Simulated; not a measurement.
# CuKNa2F2, PBE: a self-consistent calculation at fixed positions

Program: an electronic-structure code (development build), plane waves with its own PAW datasets. The cell is a known structure type with other elements put in, at an estimated volume. It was generated, and needn't be a real material.

## Input

Lengths are in Å, energies in eV and positions fractional. Keys for the starting density, mixing and convergence are left out.

```yaml
crystal:
  lattice:
    - [0.0, 4.396294, 0.0]
    - [4.396294, 0.0, 0.0]
    - [2.198147, 2.198147, -5.532705]
  atoms:
    - { symbol: Cu, position: [0.0, 0.0, 0.0] }
    - { symbol: K, position: [0.581, 0.581, 0.838] }
    - { symbol: Na, position: [0.266, 0.766, 0.468] }
    - { symbol: Na, position: [0.766, 0.266, 0.468] }
    - { symbol: F, position: [0.833, 0.833, 0.334] }
    - { symbol: F, position: [0.159, 0.159, 0.682] }
kpoints:
  mp_grid: { grid: [5, 5, 3], shift: [0.5, 0.5, 0.0] }
magnetization:
  spin_polarized: false
scf:
  occupations: { method: fermi_dirac, width: 0.012 }
  lower_state_search: "off"
hamiltonian:
  pseudopotentials: { kind: paw }
  xc: pbe
basis:
  ecutwfc: 420
```

## Result

- Free energy: -12752.8438 eV per cell, -2125.4740 eV per atom (its zero depends on the PAW datasets)
- Energy extrapolated to zero smearing: -12752.8434 eV per cell
- Valence electrons: 60
- k-points at the start of the run: 24
- Spin: not polarised

Electrons near each atom are the smooth valence density's integral over a sphere (radii in Å: Cu 1.40, K 1.40, Na 1.40, F 0.96). The spheres may overlap, only waves up to 11 Å⁻¹ are summed, and the values aren't ionic charges.

| Atom | Electrons |
|---|---|
| Cu 1 | 19.14 |
| K 2 | 7.93 |
| Na 3 | 8.37 |
| Na 4 | 8.37 |
| F 5 | 6.75 |
| F 6 | 6.75 |

Long-wave Fourier components of the smooth valence density, as its integral over the cell times exp(-iG·r), in electrons:

| h k l | d, Å | Re | Im |
|---|---|---|---|
| 0 0 1 | 5.533 | -0.25 | 3.15 |
| 0 1 0 | 4.086 | 17.1 | 3.19 |
| 0 1 1 | 4.086 | 17.1 | -3.19 |
| 1 0 0 | 4.086 | 17.1 | 3.19 |
| 1 0 1 | 4.086 | 17.1 | -3.19 |
| 1 1 1 | 3.109 | 17.6 | 0.00 |
| 1 -1 0 | 3.109 | 17.6 | 0.00 |
| 0 1 2 | 2.826 | 3.44 | -3.90 |
| 0 1 -1 | 2.826 | 3.44 | 3.90 |
| 1 0 2 | 2.826 | 3.44 | -3.90 |
| 1 0 -1 | 2.826 | 3.44 | 3.90 |
| 0 0 2 | 2.766 | 17.9 | 9.81 |
| 1 1 0 | 2.710 | 23.8 | -6.66 |
| 1 1 2 | 2.710 | 23.8 | 6.67 |

This state isn't known to be the ground state.
